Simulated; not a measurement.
# InLu3N, PBE: a self-consistent calculation at fixed positions

Program: an electronic-structure code (development build), plane waves with its own PAW datasets. The cell is strained, with displaced atoms. It was generated, and needn't be a real material.

## Input

Lengths are in Å, energies in eV and positions fractional. Keys for the starting density, mixing and convergence are left out.

```yaml
crystal:
  lattice:
    - [4.616337, 0.036209, 0.035649]
    - [0.036209, 4.31933, 0.124284]
    - [0.035649, 0.124284, 4.983739]
  atoms:
    - { symbol: In, position: [0.020492, 0.001459, 0.997961] }
    - { symbol: Lu, position: [0.500848, 0.492773, 0.031572] }
    - { symbol: Lu, position: [0.000164, 0.456778, 0.460064] }
    - { symbol: Lu, position: [0.501162, 0.002402, 0.474478] }
    - { symbol: "N", position: [0.488343, 0.491316, 0.506905] }
kpoints:
  mp_grid: { grid: [4, 4, 4], shift: [0.0, 0.0, 0.0] }
magnetization:
  spin_polarized: false
scf:
  occupations: { method: fermi_dirac }
  lower_state_search: "off"
hamiltonian:
  pseudopotentials: { kind: paw }
  xc: pbe
basis:
  ecutwfc: 420
```

## Result

- Free energy: -50182.7349 eV per cell, -10036.5470 eV per atom (its zero depends on the PAW datasets)
- Energy extrapolated to zero smearing: -50182.7022 eV per cell
- Valence electrons: 93
- k-points at the start of the run: 36
- Spin: not polarised

Electrons near each atom are the smooth valence density's integral over a sphere (radii in Å: In 1.40, Lu 1.40, N 1.02). The spheres may overlap, only waves up to 11 Å⁻¹ are summed, and the values aren't ionic charges.

| Atom | Electrons |
|---|---|
| In 1 | 11.65 |
| Lu 2 | 23.00 |
| Lu 3 | 23.10 |
| Lu 4 | 23.27 |
| N 5 | 4.98 |

Long-wave Fourier components of the smooth valence density, as its integral over the cell times exp(-iG·r), in electrons:

| h k l | d, Å | Re | Im |
|---|---|---|---|
| 0 0 1 | 4.978 | -14.7 | -12.6 |
| 1 0 0 | 4.615 | -15.1 | -1.39 |
| 0 1 0 | 4.314 | -13.9 | -7.04 |
| 1 0 1 | 3.409 | -5.43 | 1.14 |
| 1 0 -1 | 3.361 | -5.56 | -2.76 |
| 0 1 1 | 3.350 | -8.22 | 9.34 |
| 0 1 -1 | 3.177 | -5.36 | -0.64 |
| 1 1 0 | 3.177 | -5.66 | -4.25 |
| 1 -1 0 | 3.127 | -5.63 | 2.83 |
| 1 1 1 | 2.740 | 49.9 | 6.64 |
| 1 -1 -1 | 2.684 | 49.1 | -9.18 |
| 1 1 -1 | 2.620 | 50.0 | -0.36 |
| 1 -1 1 | 2.614 | 49.9 | -2.20 |
| 0 0 2 | 2.489 | 51.0 | 6.14 |

This state isn't known to be the ground state.
